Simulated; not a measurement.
# Sb2Te2SeS2Ag2Cu2, a composed functional: a self-consistent calculation at fixed positions

Program: an electronic-structure code (development build), plane waves with its own PAW datasets. The cell is a stack of two films. It was generated, and needn't be a real material.

## Input

Lengths are in Å, energies in eV and positions fractional. Keys for the starting density, mixing and convergence are left out.

```yaml
crystal:
  lattice:
    - [9.194472, -0.026585, -0.023409]
    - [-0.418468, -3.915958, 0.05405]
    - [-0.019732, -0.10187, 7.974186]
  atoms:
    - { symbol: Sb, position: [0.807212, 0.4623, 0.224975] }
    - { symbol: Sb, position: [0.435318, 0.663989, 0.369913] }
    - { symbol: Te, position: [0.957604, 0.961583, 0.472992] }
    - { symbol: Te, position: [0.269911, 0.143466, 0.199952] }
    - { symbol: Se, position: [0.665245, 0.834884, 0.045784] }
    - { symbol: S, position: [0.944566, 0.07099, 0.704772] }
    - { symbol: S, position: [0.417613, 0.481857, 0.87505] }
    - { symbol: Ag, position: [0.174449, 0.7713, 0.84033] }
    - { symbol: Ag, position: [0.708542, 0.815739, 0.782555] }
    - { symbol: Cu, position: [0.903654, 0.114499, 0.977542], spin: 1.0 }
    - { symbol: Cu, position: [0.452519, 0.425912, 0.618567], spin: -1.0 }
kpoints:
  mp_grid: { grid: [2, 5, 3], shift: [0.5, 0.0, 0.5] }
magnetization:
  spin_polarized: true
scf:
  occupations: { method: methfessel_paxton, width: 0.0114 }
hamiltonian:
  pseudopotentials: { kind: paw }
  xc: { exchange: r2scan, correlation: pbe }
basis:
  ecutwfc: 500
```

## Result

- Free energy: -62734.8035 eV per cell, -5703.1640 eV per atom (its zero depends on the PAW datasets)
- Energy extrapolated to zero smearing: -62734.8035 eV per cell
- Valence electrons: 166
- k-points at the start of the run: 15
- Spin: collinear, with every site's spin moment under 0.01 μB

Electrons near each atom are the smooth valence density's integral over a sphere (radii in Å: Sb 1.40, Te 1.40, Se 1.40, S 1.32, Ag 1.40, Cu 1.40). The spheres may overlap, only waves up to 11 Å⁻¹ are summed, and the values aren't ionic charges.

| Atom | Electrons |
|---|---|
| Sb 1 | 13.05 |
| Sb 2 | 13.19 |
| Te 3 | 14.65 |
| Te 4 | 13.99 |
| Se 5 | 15.48 |
| S 6 | 6.14 |
| S 7 | 5.35 |
| Ag 8 | 17.83 |
| Ag 9 | 18.38 |
| Cu 10 | 18.56 |
| Cu 11 | 18.85 |

Long-wave Fourier components of the smooth valence density, as its integral over the cell times exp(-iG·r), in electrons:

| h k l | d, Å | Re | Im |
|---|---|---|---|
| 1 0 0 | 9.145 | -1.65 | 15.3 |
| 0 0 1 | 7.972 | 17.5 | 12.0 |
| 1 0 -1 | 6.016 | 15.4 | 16.4 |
| 1 0 1 | 6.003 | 12.2 | 16.0 |
| 2 0 0 | 4.573 | -6.01 | 24.5 |
| 0 0 2 | 3.986 | -4.93 | 7.44 |
| 2 0 -1 | 3.970 | -53.7 | -24.9 |
| 2 0 1 | 3.963 | -18.6 | -10.4 |
| 0 1 0 | 3.916 | 13.7 | 19.5 |
| 1 -1 0 | 3.743 | 44.8 | 22.3 |
| 1 0 -2 | 3.657 | 5.48 | -4.06 |
| 1 0 2 | 3.651 | 18.7 | 26.8 |
| 0 1 1 | 3.552 | 3.37 | 7.20 |
| 0 1 -1 | 3.479 | 37.6 | 0.41 |

This state isn't known to be the ground state.
